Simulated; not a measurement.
# Sr2RuSi4, a composed functional: a self-consistent calculation at fixed positions

Program: an electronic-structure code (development build), plane waves with its own PAW datasets. The cell is a known structure type with other elements put in, at an estimated volume. It was generated, and needn't be a real material.

## Input

Lengths are in Å, energies in eV and positions fractional. Keys for the starting density, mixing and convergence are left out.

```yaml
crystal:
  lattice:
    - [0.0, 4.166234, 0.0]
    - [4.166234, 0.0, 0.0]
    - [2.083117, 2.083117, -6.848146]
  atoms:
    - { symbol: Sr, position: [0.3525, 0.3525, 0.295] }
    - { symbol: Sr, position: [0.6475, 0.6475, 0.705] }
    - { symbol: Ru, position: [0.0, 0.0, 0.0] }
    - { symbol: Si, position: [0.5, 0.0, 0.0] }
    - { symbol: Si, position: [0.0, 0.5, 0.0] }
    - { symbol: Si, position: [0.1624, 0.1624, 0.6752] }
    - { symbol: Si, position: [0.8376, 0.8376, 0.3248] }
kpoints:
  mp_grid: { grid: [5, 5, 3], shift: [0.0, 0.0, 0.0] }
magnetization:
  spin_polarized: false
scf:
  occupations: { method: fermi_dirac }
  lower_state_search: "off"
hamiltonian:
  pseudopotentials: { kind: paw }
  xc:
    exchange: { pbe: { weight: 1.0, kappa: 0.841, mu: 0.2583 } }
    correlation: pbesol
basis:
  ecutwfc: 420
```

## Result

- Free energy: -15636.7367 eV per cell, -2233.8195 eV per atom (its zero depends on the PAW datasets)
- Energy extrapolated to zero smearing: -15636.6541 eV per cell
- Valence electrons: 52
- k-points at the start of the run: 24
- Spin: not polarised

Electrons near each atom are the smooth valence density's integral over a sphere (radii in Å: Sr 1.40, Ru 1.40, Si 1.40). The spheres may overlap, only waves up to 11 Å⁻¹ are summed, and the values aren't ionic charges.

| Atom | Electrons |
|---|---|
| Sr 1 | 8.45 |
| Sr 2 | 8.45 |
| Ru 3 | 16.76 |
| Si 4 | 4.42 |
| Si 5 | 4.42 |
| Si 6 | 3.58 |
| Si 7 | 3.58 |

Long-wave Fourier components of the smooth valence density, as its integral over the cell times exp(-iG·r), in electrons:

| h k l | d, Å | Re | Im |
|---|---|---|---|
| 0 0 1 | 6.848 | 13.0 | 0.00 |
| 0 1 0 | 3.986 | 6.52 | 0.00 |
| 0 1 1 | 3.986 | 6.52 | 0.00 |
| 1 0 0 | 3.986 | 6.52 | 0.00 |
| 1 0 1 | 3.986 | 6.52 | 0.00 |
| 0 0 2 | 3.424 | 3.11 | 0.00 |
| 0 1 2 | 3.077 | 16.6 | 0.00 |
| 0 1 -1 | 3.077 | 16.6 | 0.00 |
| 1 0 2 | 3.077 | 16.6 | 0.00 |
| 1 0 -1 | 3.077 | 16.6 | 0.00 |
| 1 1 1 | 2.946 | 18.7 | 0.00 |
| 1 -1 0 | 2.946 | 18.7 | 0.00 |
| 1 1 0 | 2.706 | 4.35 | 0.00 |
| 1 1 2 | 2.706 | 4.35 | 0.00 |

This state isn't known to be the ground state.
